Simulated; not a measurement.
# Cl6NaBiCs2, r2SCAN: a self-consistent calculation at fixed positions

Program: an electronic-structure code (development build), plane waves with its own PAW datasets. The cell is a known structure type with other elements put in, then strained and with its atoms displaced. It was generated, and needn't be a real material.

## Input

Lengths are in Å, energies in eV and positions fractional. Keys for the starting density, mixing and convergence are left out.

```yaml
crystal:
  lattice:
    - [-0.097604, 5.274555, 4.896183]
    - [5.406827, -0.300684, 5.099264]
    - [5.202892, 5.2737, -0.096749]
  atoms:
    - { symbol: Cl, position: [0.736229, 0.227693, 0.250815] }
    - { symbol: Cl, position: [0.243176, 0.749344, 0.242937] }
    - { symbol: Cl, position: [0.245302, 0.737151, 0.761264] }
    - { symbol: Cl, position: [0.764698, 0.256286, 0.730163] }
    - { symbol: Cl, position: [0.192433, 0.246853, 0.74778] }
    - { symbol: Cl, position: [0.741436, 0.751992, 0.264016] }
    - { symbol: Na, position: [0.492257, 0.534362, 0.46157] }
    - { symbol: Bi, position: [0.040153, 0.014609, 0.998063] }
    - { symbol: Cs, position: [0.217873, 0.247134, 0.269218] }
    - { symbol: Cs, position: [0.713085, 0.791907, 0.752208] }
kpoints:
  mp_grid: { grid: [3, 3, 3], shift: [0.0, 0.5, 0.5] }
magnetization:
  spin_polarized: false
scf:
  occupations: { method: methfessel_paxton, width: 0.0403 }
  lower_state_search: "off"
hamiltonian:
  pseudopotentials: { kind: paw }
  xc: r2scan
basis:
  ecutwfc: 500
```

## Result

- Free energy: -31787.3212 eV per cell, -3178.7321 eV per atom (its zero depends on the PAW datasets)
- Energy extrapolated to zero smearing: -31787.3212 eV per cell
- Valence electrons: 84
- k-points at the start of the run: 14
- Spin: not polarised

Electrons near each atom are the smooth valence density's integral over a sphere (radii in Å: Cl 1.28, Na 1.40, Bi 1.40, Cs 1.40). The spheres may overlap, only waves up to 11 Å⁻¹ are summed, and the values aren't ionic charges.

| Atom | Electrons |
|---|---|
| Cl 1 | 6.27 |
| Cl 2 | 6.31 |
| Cl 3 | 6.24 |
| Cl 4 | 6.23 |
| Cl 5 | 6.62 |
| Cl 6 | 6.28 |
| Na 7 | 8.43 |
| Bi 8 | 13.12 |
| Cs 9 | 6.68 |
| Cs 10 | 6.68 |

Long-wave Fourier components of the smooth valence density, as the integral over the cell of the density times exp(-iG·r), in electrons:

| h k l | d, Å | Re | Im |
|---|---|---|---|
| 0 1 0 | 6.349 | 6.62 | 0.63 |
| 0 0 1 | 6.044 | 3.01 | -1.84 |
| 1 0 0 | 6.025 | 5.83 | -2.79 |
| 1 1 1 | 5.895 | 6.74 | -3.49 |
| 1 0 1 | 5.411 | 18.0 | -0.94 |
| 0 1 1 | 5.347 | 19.1 | 1.11 |
| 1 1 0 | 5.039 | 18.3 | -7.09 |
| 1 -1 0 | 3.913 | 15.3 | 5.78 |
| 0 1 -1 | 3.796 | 15.2 | -2.74 |
| 1 1 2 | 3.703 | 14.9 | -1.90 |
| 1 2 1 | 3.701 | 15.6 | -9.15 |
| 1 0 -1 | 3.635 | 15.2 | -5.45 |
| 2 1 1 | 3.588 | 14.8 | -3.81 |
| 1 -1 1 | 3.350 | -0.68 | -5.35 |

This state isn't known to be the ground state.
